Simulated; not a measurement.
# NaBeSi3, r2SCAN: a self-consistent calculation at fixed positions

Program: an electronic-structure code (development build), plane waves with its own PAW datasets. The cell is a known structure type with other elements put in, then strained and with its atoms displaced. It was generated, and needn't be a real material.

## Input

Lengths are in Å, energies in eV and positions fractional. Keys for the starting density, mixing and convergence are left out.

```yaml
crystal:
  lattice:
    - [3.80839, 0.045983, 0.020905]
    - [0.045983, 3.828054, 0.030961]
    - [0.020905, 0.030961, 3.797973]
  atoms:
    - { symbol: Na, position: [0.511393, 0.521626, 0.534937] }
    - { symbol: Be, position: [0.005921, 0.048225, 0.012169] }
    - { symbol: Si, position: [0.01001, 0.034144, 0.489824] }
    - { symbol: Si, position: [0.471412, 0.999682, 0.001093] }
    - { symbol: Si, position: [0.002651, 0.50071, 0.99849] }
kpoints:
  mp_grid: { grid: [5, 5, 5], shift: [0.5, 0.5, 0.5] }
magnetization:
  spin_polarized: false
scf:
  occupations: { method: gaussian, width: 0.0128 }
  lower_state_search: "off"
hamiltonian:
  pseudopotentials: { kind: paw }
  xc: r2scan
basis:
  ecutwfc: 500
```

## Result

- Free energy: -3491.0254 eV per cell, -698.2051 eV per atom (its zero depends on the PAW datasets)
- Energy extrapolated to zero smearing: -3491.0253 eV per cell
- Valence electrons: 23
- k-points at the start of the run: 63
- Spin: not polarised

Electrons near each atom are the smooth valence density's integral over a sphere (radii in Å: Na 1.40, Be 1.31, Si 1.40). The spheres may overlap, only waves up to 11 Å⁻¹ are summed, and the values aren't ionic charges.

| Atom | Electrons |
|---|---|
| Na 1 | 8.94 |
| Be 2 | 4.24 |
| Si 3 | 4.00 |
| Si 4 | 4.00 |
| Si 5 | 4.00 |

Long-wave Fourier components of the smooth valence density, as its integral over the cell times exp(-iG·r), in electrons:

| h k l | d, Å | Re | Im |
|---|---|---|---|
| 0 1 0 | 3.827 | -4.34 | 0.26 |
| 1 0 0 | 3.807 | -4.28 | -0.01 |
| 0 0 1 | 3.797 | -4.16 | 1.39 |
| 1 1 0 | 2.732 | 5.98 | -1.95 |
| 0 1 1 | 2.717 | 5.72 | -2.39 |
| 1 0 1 | 2.703 | 5.89 | -2.09 |
| 1 0 -1 | 2.674 | 6.08 | 0.88 |
| 0 1 -1 | 2.674 | 6.12 | 0.60 |
| 1 -1 0 | 2.667 | 6.10 | 0.56 |
| 1 1 1 | 2.238 | -5.67 | 2.16 |
| 1 1 -1 | 2.198 | -5.97 | -0.15 |
| 1 -1 -1 | 2.187 | -5.72 | -1.48 |
| 1 -1 1 | 2.179 | -5.82 | 0.85 |
| 0 2 0 | 1.913 | 4.81 | -1.43 |

This state isn't known to be the ground state.
